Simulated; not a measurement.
# Ge2UCo2, a composed functional: a self-consistent calculation at fixed positions

Program: an electronic-structure code (development build), plane waves with its own PAW datasets. The cell matches entry 1540087 of the Crystallography Open Database, at 1.034 times its volume per atom.

## Input

Lengths are in Å, energies in eV and positions fractional. Keys for the starting density, mixing and convergence are left out.

```yaml
crystal:
  lattice:
    - [0.0, 4.05292, 0.0]
    - [4.05292, 0.0, 0.0]
    - [2.02646, 2.02646, -4.976153]
  atoms:
    - { symbol: Ge, position: [0.376, 0.376, 0.248] }
    - { symbol: Ge, position: [0.624, 0.624, 0.752] }
    - { symbol: U, position: [0.0, 0.0, 0.0] }
    - { symbol: Co, position: [0.75, 0.25, 0.5] }
    - { symbol: Co, position: [0.25, 0.75, 0.5] }
kpoints:
  mp_grid: { grid: [3, 3, 2], shift: [0, 0, 0] }
magnetization:
  spin_polarized: false
scf:
  occupations: { method: fermi_dirac }
hamiltonian:
  pseudopotentials: { kind: paw }
  xc:
    exchange: pbe
    correlation: pbe
    exx: { coeff: 0.179, omega: 0.131 }
basis:
  ecutwfc: 420
```

## Result

The hybrid ran on the mesh above. Its free energy and density were then corrected to a 5×5×4 mesh, by adding the change that a PBE run showed between the two meshes.

- Free energy: -32930.7948 eV per cell, -6586.1590 eV per atom (its zero depends on the PAW datasets)
- Valence electrons: 76
- Spin: not polarised

Electrons near each atom are the smooth valence density's integral over a sphere (radii in Å: Ge 1.40, U 1.40, Co 1.39). The spheres may overlap, only waves up to 11 Å⁻¹ are summed, and the values aren't ionic charges.

| Atom | Electrons |
|---|---|
| Ge 1 | 13.34 |
| Ge 2 | 13.34 |
| U 3 | 10.71 |
| Co 4 | 16.80 |
| Co 5 | 16.80 |

Long-wave Fourier components of the smooth valence density, as the integral over the cell of the density times exp(-iG·r), in electrons:

| h k l | d, Å | Re | Im |
|---|---|---|---|
| 0 0 1 | 4.976 | -20.3 | 0.00 |
| 0 1 0 | 3.754 | -8.03 | 0.00 |
| 0 1 1 | 3.754 | -8.04 | 0.00 |
| 1 0 0 | 3.754 | -8.05 | 0.00 |
| 1 0 1 | 3.754 | -8.06 | 0.00 |
| 1 1 1 | 2.866 | -1.01 | 0.00 |
| 1 -1 0 | 2.866 | -1.01 | 0.00 |
| 0 1 2 | 2.567 | 16.2 | 0.00 |
| 0 1 -1 | 2.567 | 16.1 | 0.00 |
| 1 0 2 | 2.567 | 16.2 | 0.00 |
| 1 0 -1 | 2.567 | 16.2 | 0.00 |
| 0 0 2 | 2.488 | 8.94 | 0.00 |
| 1 1 0 | 2.483 | 26.5 | 0.00 |
| 1 1 2 | 2.483 | 26.5 | 0.00 |

A later search on this cell and these settings reached a state 28 meV per atom lower, so the state above isn't the ground state. Spin polarisation was switched off, and a magnetic state may lie much lower.
